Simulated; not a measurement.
# U2, r2SCAN: a self-consistent calculation at fixed positions

Program: an electronic-structure code (development build), plane waves with its own PAW datasets. The cell matches entry 1539778 of the Crystallography Open Database, at 1.042 times its volume per atom.

## Input

Lengths are in Å, energies in eV and positions fractional. Keys for the starting density, mixing and convergence are left out.

```yaml
crystal:
  lattice:
    - [0.0, 3.59055475, 0.0]
    - [1.79527738, -1.79527738, 1.79527738]
    - [-3.59055475, 0.0, 3.59055475]
  atoms:
    - { symbol: U, position: [0.0, 0.0, 0.0], spin: 2.0 }
    - { symbol: U, position: [0.5, 0.0, 0.5], spin: 2.0 }
kpoints:
  mp_grid: { grid: [6, 7, 4], shift: [0.0, 0.5, 0.5] }
magnetization:
  spin_polarized: true
scf:
  occupations: { method: fermi_dirac, width: 0.0372 }
hamiltonian:
  pseudopotentials: { kind: paw }
  xc: r2scan
basis:
  ecutwfc: 500
```

## Result

- Free energy: -28197.3100 eV per cell, -14098.6550 eV per atom (its zero depends on the PAW datasets)
- Energy extrapolated to zero smearing: -28197.2970 eV per cell
- Valence electrons: 28
- k-points at the start of the run: 84 (the crystal's symmetry wasn't imposed)
- Spin: collinear
- Total spin moment of the cell: about 3.3 μB

Electrons near each atom are the smooth valence density's integral over a sphere (radii in Å: U 1.40). The spheres may overlap, only waves up to 11 Å⁻¹ are summed, and the values aren't ionic charges. The spin moments are the program's own, from other spheres that don't overlap.

| Atom | Electrons | Spin moment, μB |
|---|---|---|
| U 1 | 11.24 | 1.42 |
| U 2 | 11.24 | 1.42 |

Long-wave Fourier components of the smooth valence density, as the integral over the cell of the density times exp(-iG·r), in electrons:

| h k l | d, Å | Re | Im |
|---|---|---|---|
| 0 1 0 | 2.539 | 7.69 | 0.00 |
| 1 -1 1 | 2.539 | 7.70 | 0.00 |
| 1 -1 -1 | 2.539 | 7.70 | 0.00 |
| 0 0 2 | 2.539 | 7.70 | 0.00 |
| 1 0 1 | 2.539 | 7.68 | 0.00 |
| 1 0 -1 | 2.539 | 7.68 | 0.00 |
| 0 1 2 | 1.795 | 2.36 | 0.00 |
| 0 1 -2 | 1.795 | 2.36 | 0.00 |
| 2 -1 0 | 1.795 | 2.37 | 0.00 |
| 1 -2 1 | 1.466 | 0.32 | 0.00 |
| 1 -2 -1 | 1.466 | 0.32 | 0.00 |
| 2 -2 0 | 1.466 | 0.32 | 0.00 |
| 1 1 1 | 1.466 | 0.32 | 0.00 |
| 1 1 -1 | 1.466 | 0.32 | 0.00 |

This state isn't known to be the ground state. An open f shell has many self-consistent states, and a run often ends in a higher one.
